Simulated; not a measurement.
# SeCu, r2SCAN +U: a self-consistent calculation at fixed positions

Program: an electronic-structure code (development build), plane waves with its own PAW datasets. The system is an isolated atom, molecule or cluster in a periodic box.

## Input

Lengths are in Å, energies in eV and positions fractional. Keys for the starting density, mixing and convergence are left out.

```yaml
crystal:
  lattice:
    - [12.962696, 0.0, 0.0]
    - [0.0, 11.293255, 0.0]
    - [0.0, 0.0, 10.387715]
  atoms:
    - { symbol: Se, position: [0.958602, 0.715143, 0.70925] }
    - { symbol: Cu, position: [0.079253, 0.528558, 0.879457] }
kpoints:
  mp_grid: { grid: [1, 1, 1], shift: [0.0, 0.0, 0.0] }
magnetization:
  spin_polarized: false
scf:
  occupations: { method: fermi_dirac }
  lower_state_search: "off"
hamiltonian:
  pseudopotentials: { kind: paw }
  xc: r2scan
  hubbard:
    projectors: all-electron-ortho-atomic
    sites: [{ species: Cu, l: d, u_eff: 3.24 }]
basis:
  ecutwfc: 500
```

## Result

- Free energy: -12103.5872 eV per cell, -6051.7936 eV per atom (its zero depends on the PAW datasets)
- Energy extrapolated to zero smearing: -12103.4744 eV per cell
- Valence electrons: 35
- k-points at the start of the run: 1
- Spin: not polarised

Electrons near each atom are the smooth valence density's integral over a sphere (radii in Å: Se 1.40, Cu 1.40). The spheres may overlap, only waves up to 11 Å⁻¹ are summed, and the values aren't ionic charges.

| Atom | Electrons |
|---|---|
| Se 1 | 14.56 |
| Cu 2 | 17.82 |

Eigenvalues of the Hubbard occupation matrices (for one spin):

- Cu 2 3d: 0.99 1.00 1.00 1.00 1.00

Long-wave Fourier components of the smooth valence density, as its integral over the cell times exp(-iG·r), in electrons:

| h k l | d, Å | Re | Im |
|---|---|---|---|
| 1 0 0 | 12.963 | 31.5 | -4.70 |
| 0 1 0 | 11.293 | -21.5 | 18.7 |
| 0 0 1 | 10.388 | 9.30 | 27.7 |
| 1 1 0 | 8.515 | -21.1 | 24.9 |
| 1 -1 0 | 8.515 | -16.6 | -9.74 |
| 1 0 1 | 8.106 | 9.89 | 18.0 |
| 1 0 -1 | 8.106 | 5.63 | -32.3 |
| 0 1 1 | 7.645 | -28.4 | -16.7 |
| 0 1 -1 | 7.645 | 4.58 | 14.0 |
| 1 1 1 | 6.585 | -28.5 | -11.3 |
| 1 1 -1 | 6.585 | 12.0 | 20.8 |
| 1 -1 1 | 6.585 | -1.80 | -3.40 |
| 1 -1 -1 | 6.585 | -22.7 | 18.7 |
| 2 0 0 | 6.481 | 22.3 | -7.50 |

This state isn't known to be the ground state.
